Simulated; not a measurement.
# SLa, PBE: a self-consistent calculation at fixed positions

Program: an electronic-structure code (development build), plane waves with its own PAW datasets. The cell is a known structure type with other elements put in, at an estimated volume. It was generated, and needn't be a real material.

## Input

Lengths are in Å, energies in eV and positions fractional. Keys for the starting density, mixing and convergence are left out.

```yaml
crystal:
  lattice:
    - [0.0, 2.900931, 2.900931]
    - [2.900931, 0.0, 2.900931]
    - [2.900931, 2.900931, 0.0]
  atoms:
    - { symbol: S, position: [0.5, 0.5, 0.5] }
    - { symbol: La, position: [0.0, 0.0, 0.0] }
kpoints:
  mp_grid: { grid: [5, 5, 5], shift: [0.0, 0.0, 0.0] }
magnetization:
  spin_polarized: false
scf:
  occupations: { method: fermi_dirac }
  lower_state_search: "off"
hamiltonian:
  pseudopotentials: { kind: paw }
  xc: pbe
basis:
  ecutwfc: 420
```

## Result

- Free energy: -7156.5117 eV per cell, -3578.2558 eV per atom (its zero depends on the PAW datasets)
- Energy extrapolated to zero smearing: -7156.4938 eV per cell
- Valence electrons: 17
- k-points at the start of the run: 10
- Spin: not polarised

Electrons near each atom are the smooth valence density's integral over a sphere (radii in Å: S 1.32, La 1.40). The spheres may overlap, only waves up to 11 Å⁻¹ are summed, and the values aren't ionic charges.

| Atom | Electrons |
|---|---|
| S 1 | 5.47 |
| La 2 | 8.28 |

Long-wave Fourier components of the smooth valence density, as its integral over the cell times exp(-iG·r), in electrons:

| h k l | d, Å | Re | Im |
|---|---|---|---|
| 0 0 1 | 3.350 | 1.61 | 0.00 |
| 0 1 0 | 3.350 | 1.61 | 0.00 |
| 1 0 0 | 3.350 | 1.61 | 0.00 |
| 1 1 1 | 3.350 | 1.61 | 0.00 |
| 0 1 1 | 2.901 | 6.29 | 0.00 |
| 1 0 1 | 2.901 | 6.29 | 0.00 |
| 1 1 0 | 2.901 | 6.29 | 0.00 |
| 1 2 1 | 2.051 | 2.46 | 0.00 |
| 2 1 1 | 2.051 | 2.46 | 0.00 |
| 0 1 -1 | 2.051 | 2.46 | 0.00 |
| 1 0 -1 | 2.051 | 2.46 | 0.00 |
| 1 1 2 | 2.051 | 2.46 | 0.00 |
| 1 -1 0 | 2.051 | 2.46 | 0.00 |
| 0 1 2 | 1.749 | 0.44 | 0.00 |

This state isn't known to be the ground state.
